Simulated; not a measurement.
# Cl6K2Ti, a composed functional: a self-consistent calculation at fixed positions

Program: an electronic-structure code (development build), plane waves with its own PAW datasets. The cell is a slab in vacuum. It was generated, and needn't be a real material.

## Input

Lengths are in Å, energies in eV and positions fractional. Keys for the starting density, mixing and convergence are left out.

```yaml
crystal:
  lattice:
    - [6.974126, 0.0, 0.0]
    - [3.826319, -6.072206, 0.0]
    - [0.0, 0.0, 14.482795]
  atoms:
    - { symbol: Cl, position: [0.330735, 0.322146, 0.103304] }
    - { symbol: Cl, position: [0.465213, 0.046391, 0.289644] }
    - { symbol: Cl, position: [0.99936, 0.963101, 0.306632] }
    - { symbol: Cl, position: [0.926339, 0.271093, 0.092656] }
    - { symbol: Cl, position: [0.022388, 0.506374, 0.289828] }
    - { symbol: Cl, position: [0.3468, 0.871225, 0.097187] }
    - { symbol: K, position: [0.460986, 0.53861, 0.312255] }
    - { symbol: K, position: [0.850369, 0.82573, 0.114213] }
    - { symbol: Ti, position: [0.139765, 0.17023, 0.199853] }
kpoints:
  mp_grid: { grid: [3, 3, 1], shift: [0.0, 0.5, 0.0] }
magnetization:
  spin_polarized: false
scf:
  occupations: { method: fermi_dirac }
  lower_state_search: "off"
hamiltonian:
  pseudopotentials: { kind: paw }
  xc: { exchange: rpw86, correlation: vwn5 }
basis:
  ecutwfc: 420
```

## Result

- Free energy: -12391.9394 eV per cell, -1376.8822 eV per atom (its zero depends on the PAW datasets)
- Energy extrapolated to zero smearing: -12391.9391 eV per cell
- Valence electrons: 72
- k-points at the start of the run: 5
- Spin: not polarised

Electrons near each atom are the smooth valence density's integral over a sphere (radii in Å: Cl 1.28, K 1.40, Ti 1.40). The spheres may overlap, only waves up to 11 Å⁻¹ are summed, and the values aren't ionic charges.

| Atom | Electrons |
|---|---|
| Cl 1 | 6.22 |
| Cl 2 | 6.25 |
| Cl 3 | 6.19 |
| Cl 4 | 6.40 |
| Cl 5 | 6.23 |
| Cl 6 | 6.25 |
| K 7 | 7.78 |
| K 8 | 7.79 |
| Ti 9 | 11.20 |

Long-wave Fourier components of the smooth valence density, as its integral over the cell times exp(-iG·r), in electrons:

| h k l | d, Å | Re | Im |
|---|---|---|---|
| 0 0 1 | 14.483 | 17.8 | -56.2 |
| 0 0 2 | 7.241 | -22.6 | -16.0 |
| 1 1 0 | 6.192 | -6.19 | -6.40 |
| 0 1 0 | 6.072 | 7.49 | -7.60 |
| 1 0 0 | 5.900 | 8.59 | -13.3 |
| 1 1 1 | 5.693 | -10.6 | 0.98 |
| 1 1 -1 | 5.693 | -0.45 | -9.48 |
| 0 1 1 | 5.600 | -1.22 | -9.86 |
| 0 1 -1 | 5.600 | 11.6 | 1.56 |
| 1 0 1 | 5.464 | -6.52 | -9.77 |
| 1 0 -1 | 5.464 | 16.2 | 4.28 |
| 0 0 3 | 4.828 | 2.76 | -2.61 |
| 1 1 2 | 4.706 | -2.66 | 11.4 |
| 1 1 -2 | 4.706 | 8.95 | -5.42 |

This state isn't known to be the ground state.
